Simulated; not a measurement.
# V2Fe4O8, PBE +U: a self-consistent calculation at fixed positions

Program: an electronic-structure code (development build), plane waves with its own PAW datasets. The cell is a known structure type with other elements put in, at an estimated volume. It was generated, and needn't be a real material.

## Input

Lengths are in Å, energies in eV and positions fractional. Keys for the starting density, mixing and convergence are left out.

```yaml
crystal:
  lattice:
    - [0.0, 4.13250016, 4.13250016]
    - [4.13250016, 0.0, 4.13250016]
    - [4.13250016, 4.13250016, 0.0]
  atoms:
    - { symbol: V, position: [0.0, 0.0, 0.0], spin: 2.0 }
    - { symbol: V, position: [0.25, 0.25, 0.25], spin: 2.0 }
    - { symbol: Fe, position: [0.625, 0.625, 0.625], spin: 4.0 }
    - { symbol: Fe, position: [0.125, 0.625, 0.625], spin: -4.0 }
    - { symbol: Fe, position: [0.625, 0.625, 0.125], spin: -4.0 }
    - { symbol: Fe, position: [0.625, 0.125, 0.625], spin: -4.0 }
    - { symbol: O, position: [0.3899, 0.3899, 0.3899] }
    - { symbol: O, position: [0.4197, 0.8601, 0.8601] }
    - { symbol: O, position: [0.3899, 0.3899, 0.8303] }
    - { symbol: O, position: [0.8601, 0.4197, 0.8601] }
    - { symbol: O, position: [0.8303, 0.3899, 0.3899] }
    - { symbol: O, position: [0.8601, 0.8601, 0.8601] }
    - { symbol: O, position: [0.3899, 0.8303, 0.3899] }
    - { symbol: O, position: [0.8601, 0.8601, 0.4197] }
kpoints:
  mp_grid: { grid: [4, 4, 4], shift: [0.0, 0.0, 0.0] }
magnetization:
  spin_polarized: true
scf:
  occupations: { method: cold, width: 0.1155 }
hamiltonian:
  pseudopotentials: { kind: paw }
  xc: pbe
  hubbard:
    projectors: all-electron-ortho-atomic
    sites:
      - { species: Fe, l: d, u_eff: 2.47 }
      - { species: V, l: d, u_eff: 1.54 }
basis:
  ecutwfc: 420
```

## Result

- Free energy: -28277.3807 eV per cell, -2019.8129 eV per atom (its zero depends on the PAW datasets)
- Energy extrapolated to zero smearing: -28277.3822 eV per cell
- Valence electrons: 138
- k-points at the start of the run: 36 (the crystal's symmetry wasn't imposed)
- Spin: collinear
- Total spin moment of the cell: about -6.0 μB

Electrons near each atom are the smooth valence density's integral over a sphere (radii in Å: V 1.40, Fe 1.40, O 0.95). The spheres may overlap, only waves up to 11 Å⁻¹ are summed, and the values aren't ionic charges. The spin moments are the program's own, from other spheres that don't overlap.

| Atom | Electrons | Spin moment, μB |
|---|---|---|
| V 1 | 12.38 | 1.54 |
| V 2 | 12.38 | 1.54 |
| Fe 3 | 16.60 | 2.97 |
| Fe 4 | 16.53 | -3.52 |
| Fe 5 | 16.47 | -3.66 |
| Fe 6 | 16.48 | -3.65 |
| O 7 | 5.82 | -0.22 |
| O 8 | 5.81 | -0.16 |
| O 9 | 5.82 | -0.12 |
| O 10 | 5.81 | -0.14 |
| O 11 | 5.81 | -0.16 |
| O 12 | 5.82 | -0.22 |
| O 13 | 5.81 | -0.14 |
| O 14 | 5.82 | -0.12 |

Long-wave Fourier components of the smooth valence density, as its integral over the cell times exp(-iG·r), in electrons:

| h k l | d, Å | Re | Im |
|---|---|---|---|
| 0 0 1 | 4.772 | -13.1 | 13.1 |
| 0 1 0 | 4.772 | -13.1 | 13.1 |
| 1 0 0 | 4.772 | -13.0 | 13.0 |
| 1 1 1 | 4.772 | -12.9 | -12.9 |
| 0 1 1 | 4.133 | 0.00 | -0.12 |
| 1 0 1 | 4.133 | 0.00 | -0.03 |
| 1 1 0 | 4.133 | 0.00 | -0.07 |
| 1 2 1 | 2.922 | 17.4 | 0.00 |
| 2 1 1 | 2.922 | 17.4 | 0.00 |
| 0 1 -1 | 2.922 | 17.6 | 0.00 |
| 1 0 -1 | 2.922 | 17.5 | 0.00 |
| 1 1 2 | 2.922 | 17.4 | 0.00 |
| 1 -1 0 | 2.922 | 17.5 | 0.00 |
| 0 1 2 | 2.492 | 20.4 | 20.4 |

A later search on this cell and these settings reached a state 3.2 meV per atom lower, so the state above isn't the ground state.
